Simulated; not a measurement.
# Ni5Y, r2SCAN: a self-consistent calculation at fixed positions

Program: an electronic-structure code (development build), plane waves with its own PAW datasets. The cell is a known structure type with other elements put in, at an estimated volume. It was generated, and needn't be a real material.

## Input

Lengths are in Å, energies in eV and positions fractional. Keys for the starting density, mixing and convergence are left out.

```yaml
crystal:
  lattice:
    - [4.949075, 0.0, 0.0]
    - [-2.474537, 4.286025, 0.0]
    - [0.0, 0.0, 4.001809]
  atoms:
    - { symbol: Ni, position: [0.5, 0.0, 0.5] }
    - { symbol: Ni, position: [0.5, 0.5, 0.5] }
    - { symbol: Ni, position: [0.0, 0.5, 0.5] }
    - { symbol: Ni, position: [0.3333, 0.6667, 0.0] }
    - { symbol: Ni, position: [0.6666, 0.3333, 0.0] }
    - { symbol: "Y", position: [0.0, 0.0, 0.0] }
kpoints:
  mp_grid: { grid: [4, 4, 5], shift: [0.0, 0.0, 0.5] }
magnetization:
  spin_polarized: false
scf:
  occupations: { method: fermi_dirac }
  lower_state_search: "off"
hamiltonian:
  pseudopotentials: { kind: paw }
  xc: r2scan
basis:
  ecutwfc: 500
```

## Result

- Free energy: -33087.7653 eV per cell, -5514.6276 eV per atom (its zero depends on the PAW datasets)
- Energy extrapolated to zero smearing: -33087.6417 eV per cell
- Valence electrons: 101
- k-points at the start of the run: 21
- Spin: not polarised

Electrons near each atom are the smooth valence density's integral over a sphere (radii in Å: Ni 1.38, Y 1.40). The spheres may overlap, only waves up to 11 Å⁻¹ are summed, and the values aren't ionic charges.

| Atom | Electrons |
|---|---|
| Ni 1 | 17.83 |
| Ni 2 | 17.82 |
| Ni 3 | 17.82 |
| Ni 4 | 17.84 |
| Ni 5 | 17.84 |
| Y 6 | 8.84 |

Long-wave Fourier components of the smooth valence density, as its integral over the cell times exp(-iG·r), in electrons:

| h k l | d, Å | Re | Im |
|---|---|---|---|
| 0 1 0 | 4.286 | -23.9 | 0.00 |
| 1 0 0 | 4.286 | -23.9 | 0.00 |
| 1 -1 0 | 4.286 | -23.9 | 0.00 |
| 0 0 1 | 4.002 | -8.29 | 0.00 |
| 0 1 1 | 2.925 | 5.07 | 0.00 |
| 0 1 -1 | 2.925 | 5.07 | 0.00 |
| 1 0 1 | 2.925 | 5.06 | 0.00 |
| 1 0 -1 | 2.925 | 5.06 | 0.00 |
| 1 -1 1 | 2.925 | 5.06 | 0.00 |
| 1 -1 -1 | 2.925 | 5.06 | 0.00 |
| 1 1 0 | 2.474 | 16.2 | 0.01 |
| 1 -2 0 | 2.474 | 16.2 | 0.01 |
| 2 -1 0 | 2.474 | 16.2 | 0.02 |
| 0 2 0 | 2.143 | 25.3 | 0.00 |

This state isn't known to be the ground state.
